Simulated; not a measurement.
# Bi2Mg2Ba, r2SCAN: a self-consistent calculation at fixed positions

Program: an electronic-structure code (development build), plane waves with its own PAW datasets. The cell is strained, with displaced atoms. It was generated, and needn't be a real material.

## Input

Lengths are in Å, energies in eV and positions fractional. Keys for the starting density, mixing and convergence are left out.

```yaml
crystal:
  lattice:
    - [2.316568, 4.312752, 0.02221]
    - [-2.498821, 4.417976, -0.048229]
    - [0.119137, -0.025408, 8.514764]
  atoms:
    - { symbol: Bi, position: [0.339433, 0.319756, 0.265579] }
    - { symbol: Bi, position: [0.655681, 0.680076, 0.728032] }
    - { symbol: Mg, position: [0.341626, 0.333376, 0.625748] }
    - { symbol: Mg, position: [0.6707, 0.67307, 0.379417] }
    - { symbol: Ba, position: [0.997539, 0.994602, 0.997239] }
kpoints:
  mp_grid: { grid: [4, 4, 2], shift: [0.5, 0.5, 0.0] }
magnetization:
  spin_polarized: false
scf:
  occupations: { method: fermi_dirac }
  lower_state_search: "off"
hamiltonian:
  pseudopotentials: { kind: paw }
  xc: r2scan
basis:
  ecutwfc: 500
```

## Result

- Free energy: -34643.2541 eV per cell, -6928.6508 eV per atom (its zero depends on the PAW datasets)
- Energy extrapolated to zero smearing: -34643.2539 eV per cell
- Valence electrons: 60
- k-points at the start of the run: 16
- Spin: not polarised

Electrons near each atom are the smooth valence density's integral over a sphere (radii in Å: Bi 1.40, Mg 1.40, Ba 1.40). The spheres may overlap, only waves up to 11 Å⁻¹ are summed, and the values aren't ionic charges.

| Atom | Electrons |
|---|---|
| Bi 1 | 13.02 |
| Bi 2 | 13.03 |
| Mg 3 | 8.77 |
| Mg 4 | 8.77 |
| Ba 5 | 7.33 |

Long-wave Fourier components of the smooth valence density, as the integral over the cell of the density times exp(-iG·r), in electrons:

| h k l | d, Å | Re | Im |
|---|---|---|---|
| 0 0 1 | 8.512 | -8.22 | 0.28 |
| 1 1 0 | 4.362 | -14.1 | 0.57 |
| 0 1 0 | 4.291 | -11.4 | 0.34 |
| 0 0 2 | 4.256 | -15.1 | -0.66 |
| 1 0 0 | 4.139 | -14.3 | 0.22 |
| 1 1 -1 | 3.890 | 4.15 | -0.41 |
| 0 1 -1 | 3.875 | 20.0 | -0.27 |
| 1 1 1 | 3.874 | 19.5 | 1.27 |
| 0 1 1 | 3.789 | 2.74 | -0.64 |
| 1 0 1 | 3.755 | 4.51 | -1.19 |
| 1 0 -1 | 3.690 | 18.4 | -0.01 |
| 0 1 -2 | 3.065 | 19.1 | 0.00 |
| 1 1 -2 | 3.054 | 2.57 | 0.11 |
| 1 1 2 | 3.039 | 20.5 | -0.53 |

This state isn't known to be the ground state.
